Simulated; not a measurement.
# S6AuHf2, PBE: a self-consistent calculation at fixed positions

Program: an electronic-structure code (development build), plane waves with its own PAW datasets. The cell is a known structure type with other elements put in, at an estimated volume. It was generated, and needn't be a real material.

## Input

Lengths are in Å, energies in eV and positions fractional. Keys for the starting density, mixing and convergence are left out.

```yaml
crystal:
  lattice:
    - [0.0, 3.312731, 0.0]
    - [5.966864, -1.656365, 0.0]
    - [-1.592196, 1.656365, -9.098012]
  atoms:
    - { symbol: S, position: [0.01129, 0.78154, 0.75896] }
    - { symbol: S, position: [0.98871, 0.21846, 0.24104] }
    - { symbol: Au, position: [0.0, 0.0, 0.0] }
    - { symbol: S, position: [0.78096, 0.68914, 0.12722] }
    - { symbol: S, position: [0.21904, 0.31086, 0.87278] }
    - { symbol: Hf, position: [0.31514, 0.92395, 0.29367] }
    - { symbol: Hf, position: [0.68486, 0.07605, 0.70633] }
    - { symbol: S, position: [0.34127, 0.22245, 0.53991] }
    - { symbol: S, position: [0.65873, 0.77755, 0.46009] }
kpoints:
  mp_grid: { grid: [6, 3, 2], shift: [0.0, 0.5, 0.5] }
magnetization:
  spin_polarized: false
scf:
  occupations: { method: fermi_dirac }
  lower_state_search: "off"
hamiltonian:
  pseudopotentials: { kind: paw }
  xc: pbe
basis:
  ecutwfc: 420
```

## Result

- Free energy: -50012.3898 eV per cell, -5556.9322 eV per atom (its zero depends on the PAW datasets)
- Energy extrapolated to zero smearing: -50012.3376 eV per cell
- Valence electrons: 107
- k-points at the start of the run: 18
- Spin: not polarised

Electrons near each atom are the smooth valence density's integral over a sphere (radii in Å: S 1.32, Au 1.40, Hf 1.40). The spheres may overlap, only waves up to 11 Å⁻¹ are summed, and the values aren't ionic charges.

| Atom | Electrons |
|---|---|
| S 1 | 5.42 |
| S 2 | 5.42 |
| Au 3 | 18.08 |
| S 4 | 5.46 |
| S 5 | 5.46 |
| Hf 6 | 24.23 |
| Hf 7 | 24.23 |
| S 8 | 5.40 |
| S 9 | 5.40 |

Long-wave Fourier components of the smooth valence density, as its integral over the cell times exp(-iG·r), in electrons:

| h k l | d, Å | Re | Im |
|---|---|---|---|
| 0 0 1 | 9.098 | 2.14 | 0.00 |
| 0 1 0 | 5.878 | 57.1 | 0.00 |
| 0 1 -1 | 5.378 | -17.9 | 0.00 |
| 0 1 1 | 4.590 | 19.6 | 0.00 |
| 0 0 2 | 4.549 | -22.4 | 0.00 |
| 0 1 -2 | 3.941 | -9.68 | 0.00 |
| 0 1 2 | 3.330 | -22.5 | 0.00 |
| 1 -1 1 | 3.166 | 1.53 | 0.00 |
| 1 0 0 | 3.166 | 1.53 | 0.00 |
| 1 0 1 | 3.116 | -6.01 | 0.00 |
| 1 -1 0 | 3.116 | -6.01 | 0.00 |
| 0 0 3 | 3.033 | 28.6 | 0.00 |
| 0 2 -1 | 2.949 | -15.3 | 0.00 |
| 0 2 0 | 2.939 | 18.2 | 0.00 |

This state isn't known to be the ground state.
